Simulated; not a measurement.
# Ta2O5, r2SCAN: a self-consistent calculation at fixed positions

Program: an electronic-structure code (development build), plane waves with its own PAW datasets. The cell matches entry 2102124 of the Crystallography Open Database, at 1.000 times its volume per atom.

## Input

Lengths are in Å, energies in eV and positions fractional. Keys for the starting density, mixing and convergence are left out.

```yaml
crystal:
  lattice:
    - [2.6126, 2.34955, 0.0]
    - [2.6126, -2.34955, 0.0]
    - [1.82822, 0.0, -5.56057]
  atoms:
    - { symbol: Ta, position: [0.2172, 0.2172, 0.7304] }
    - { symbol: Ta, position: [0.7828, 0.7828, 0.2696] }
    - { symbol: O, position: [0.353, 0.025, 0.066] }
    - { symbol: O, position: [0.975, 0.647, 0.934] }
    - { symbol: O, position: [0.771, 0.409, 0.677] }
    - { symbol: O, position: [0.591, 0.229, 0.323] }
    - { symbol: O, position: [0.201, 0.799, 0.5] }
kpoints:
  mp_grid: { grid: [5, 5, 3], shift: [0.5, 0.5, 0.5] }
magnetization:
  spin_polarized: false
scf:
  occupations: { method: fermi_dirac, width: 0.0792 }
  lower_state_search: "off"
hamiltonian:
  pseudopotentials: { kind: paw }
  xc: r2scan
basis:
  ecutwfc: 500
```

## Result

- Free energy: -22733.5895 eV per cell, -3247.6556 eV per atom (its zero depends on the PAW datasets)
- Energy extrapolated to zero smearing: -22733.5894 eV per cell
- Valence electrons: 56
- k-points at the start of the run: 24
- Spin: not polarised

Electrons near each atom are the smooth valence density's integral over a sphere (radii in Å: Ta 1.40, O 0.95). The spheres may overlap, only waves up to 11 Å⁻¹ are summed, and the values aren't ionic charges.

| Atom | Electrons |
|---|---|
| Ta 1 | 11.97 |
| Ta 2 | 11.97 |
| O 3 | 5.79 |
| O 4 | 5.79 |
| O 5 | 6.04 |
| O 6 | 6.04 |
| O 7 | 5.85 |

Long-wave Fourier components of the smooth valence density, as its integral over the cell times exp(-iG·r), in electrons:

| h k l | d, Å | Re | Im |
|---|---|---|---|
| 0 0 1 | 5.561 | -2.66 | 0.00 |
| 0 1 0 | 3.413 | 2.87 | 0.33 |
| 1 0 0 | 3.413 | 2.87 | -0.33 |
| 0 1 1 | 3.235 | 11.0 | -5.66 |
| 1 0 1 | 3.235 | 11.0 | 5.66 |
| 0 0 2 | 2.780 | -6.44 | 0.00 |
| 0 1 -1 | 2.665 | -6.37 | 7.72 |
| 1 0 -1 | 2.665 | -6.37 | -7.72 |
| 1 1 1 | 2.587 | -1.29 | 0.00 |
| 1 1 0 | 2.482 | -7.53 | 0.00 |
| 0 1 2 | 2.425 | -1.93 | 7.61 |
| 1 0 2 | 2.425 | -1.93 | -7.61 |
| 1 -1 0 | 2.350 | -2.07 | -14.4 |
| 1 1 2 | 2.229 | -3.65 | 0.00 |

This state isn't known to be the ground state.
